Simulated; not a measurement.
# BaSnAg2Se4, PBEsol: a self-consistent calculation at fixed positions

Program: an electronic-structure code (development build), plane waves with its own PAW datasets. The cell is strained, with displaced atoms. It was generated, and needn't be a real material.

## Input

Lengths are in Å, energies in eV and positions fractional. Keys for the starting density, mixing and convergence are left out.

```yaml
crystal:
  lattice:
    - [-3.767575, 3.850139, 4.303183]
    - [3.704958, -3.919299, 4.311953]
    - [3.684136, 3.840133, -4.365392]
  atoms:
    - { symbol: Ba, position: [0.006882, 0.008605, 0.02774] }
    - { symbol: Sn, position: [0.48925, 0.512468, 0.9837] }
    - { symbol: Ag, position: [0.687235, 0.1845, 0.494037] }
    - { symbol: Ag, position: [0.270137, 0.780516, 0.457045] }
    - { symbol: Se, position: [0.530457, 0.557292, 0.446853] }
    - { symbol: Se, position: [0.121161, 0.12332, 0.572302] }
    - { symbol: Se, position: [0.467049, 0.865807, 0.011268] }
    - { symbol: Se, position: [0.888426, 0.527345, 0.021404] }
kpoints:
  mp_grid: { grid: [3, 3, 4], shift: [0.0, 0.5, 0.0] }
magnetization:
  spin_polarized: false
scf:
  occupations: { method: fermi_dirac }
  lower_state_search: "off"
hamiltonian:
  pseudopotentials: { kind: paw }
  xc: pbesol
basis:
  ecutwfc: 420
```

## Result

- Free energy: -48558.1879 eV per cell, -6069.7735 eV per atom (its zero depends on the PAW datasets)
- Energy extrapolated to zero smearing: -48558.1801 eV per cell
- Valence electrons: 126
- k-points at the start of the run: 19
- Spin: not polarised

Electrons near each atom are the smooth valence density's integral over a sphere (radii in Å: Ba 1.40, Sn 1.40, Ag 1.40, Se 1.40). The spheres may overlap, only waves up to 11 Å⁻¹ are summed, and the values aren't ionic charges.

| Atom | Electrons |
|---|---|
| Ba 1 | 7.32 |
| Sn 2 | 12.23 |
| Ag 3 | 17.90 |
| Ag 4 | 18.00 |
| Se 5 | 14.87 |
| Se 6 | 14.95 |
| Se 7 | 15.07 |
| Se 8 | 15.01 |

Long-wave Fourier components of the smooth valence density, as its integral over the cell times exp(-iG·r), in electrons:

| h k l | d, Å | Re | Im |
|---|---|---|---|
| 0 1 -1 | 5.783 | -26.2 | 10.7 |
| 1 0 0 | 5.690 | -19.9 | -3.08 |
| 1 0 -1 | 5.649 | 2.30 | 4.86 |
| 0 1 0 | 5.567 | -2.44 | 9.71 |
| 1 -1 0 | 5.386 | -7.47 | 1.05 |
| 0 0 1 | 5.270 | -12.6 | -6.32 |
| 1 1 -1 | 4.307 | -38.4 | -1.03 |
| 1 -1 1 | 3.844 | 1.65 | 5.66 |
| 1 -1 -1 | 3.694 | 2.41 | -9.73 |
| 1 1 -2 | 3.371 | 32.7 | -39.1 |
| 0 2 -1 | 3.365 | 31.1 | 29.0 |
| 2 0 -1 | 3.362 | 31.0 | 38.1 |
| 1 1 0 | 3.300 | 29.2 | -28.4 |
| 1 -2 1 | 3.204 | 10.8 | 22.9 |

This state isn't known to be the ground state.
